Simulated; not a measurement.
# P2Fe2Se6, BLYP +U: a self-consistent calculation at fixed positions

Program: an electronic-structure code (development build), plane waves with its own PAW datasets. The cell is strained, with displaced atoms. It was generated, and needn't be a real material.

## Input

Lengths are in Å, energies in eV and positions fractional. Keys for the starting density, mixing and convergence are left out.

```yaml
crystal:
  lattice:
    - [6.408026, 0.092758, -0.013624]
    - [-3.123682, 5.510234, 0.064777]
    - [-3.191589, 1.876336, 6.68247]
  atoms:
    - { symbol: P, position: [0.5848, 0.412506, 0.697602], spin: 0.0 }
    - { symbol: Fe, position: [0.833625, 0.153339, 0.461542], spin: 4.0 }
    - { symbol: Fe, position: [0.152886, 0.814039, 0.518657], spin: -4.0 }
    - { symbol: Se, position: [0.562017, 0.059569, 0.754095], spin: 0.0 }
    - { symbol: Se, position: [0.955933, 0.809314, 0.703856], spin: 0.0 }
    - { symbol: Se, position: [0.297199, 0.408383, 0.807249], spin: 0.0 }
    - { symbol: P, position: [0.469394, 0.522034, 0.385181], spin: 0.0 }
    - { symbol: Se, position: [0.377352, 0.8723, 0.240609], spin: 0.0 }
    - { symbol: Se, position: [0.105263, 0.291419, 0.229802], spin: 0.0 }
    - { symbol: Se, position: [0.739927, 0.604037, 0.227853], spin: 0.0 }
kpoints:
  mp_grid: { grid: [4, 4, 3], shift: [0.5, 0.5, 0.0] }
magnetization:
  spin_polarized: true
scf:
  occupations: { method: fermi_dirac }
hamiltonian:
  pseudopotentials: { kind: paw }
  xc: blyp
  hubbard:
    projectors: all-electron-ortho-atomic
    sites: [{ species: Fe, l: d, u: 2.89, j: 0.63 }]
    double_counting: amf
basis:
  ecutwfc: 420
```

## Result

- Free energy: -43378.5697 eV per cell, -4337.8570 eV per atom (its zero depends on the PAW datasets)
- Energy extrapolated to zero smearing: -43378.5645 eV per cell
- Valence electrons: 138
- k-points at the start of the run: 24
- Spin: collinear
- Total spin moment of the cell: about 0.0 μB

Electrons near each atom are the smooth valence density's integral over a sphere (radii in Å: P 1.39, Fe 1.40, Se 1.40). The spheres may overlap, only waves up to 11 Å⁻¹ are summed, and the values aren't ionic charges. The spin moments are the program's own, from other spheres that don't overlap.

| Atom | Electrons | Spin moment, μB |
|---|---|---|
| P 1 | 5.21 | 0.00 |
| Fe 2 | 15.06 | -0.01 |
| Fe 3 | 15.23 | 0.03 |
| Se 4 | 15.26 | 0.00 |
| Se 5 | 15.15 | 0.00 |
| Se 6 | 14.93 | 0.01 |
| P 7 | 5.12 | 0.00 |
| Se 8 | 15.02 | -0.01 |
| Se 9 | 15.09 | 0.00 |
| Se 10 | 15.02 | 0.01 |

Long-wave Fourier components of the smooth valence density, as its integral over the cell times exp(-iG·r), in electrons:

| h k l | d, Å | Re | Im |
|---|---|---|---|
| 0 0 1 | 6.655 | -27.0 | -2.03 |
| 1 0 0 | 5.419 | 5.21 | -6.93 |
| 0 1 0 | 5.322 | 8.57 | 5.43 |
| 1 -1 -1 | 5.305 | -0.57 | 2.62 |
| 0 1 1 | 4.897 | -13.7 | 2.01 |
| 1 0 -1 | 4.884 | -17.4 | -0.61 |
| 1 -1 0 | 4.775 | -2.86 | -0.21 |
| 1 0 1 | 3.744 | -13.6 | -9.66 |
| 1 -1 -2 | 3.717 | 7.08 | 0.94 |
| 0 1 -1 | 3.674 | -16.9 | -15.7 |
| 0 0 2 | 3.328 | -42.8 | -1.96 |
| 0 1 2 | 3.275 | 24.8 | -5.75 |
| 1 1 0 | 3.247 | 1.64 | 6.15 |
| 1 0 -2 | 3.245 | 13.8 | 13.2 |

This state isn't known to be the ground state.
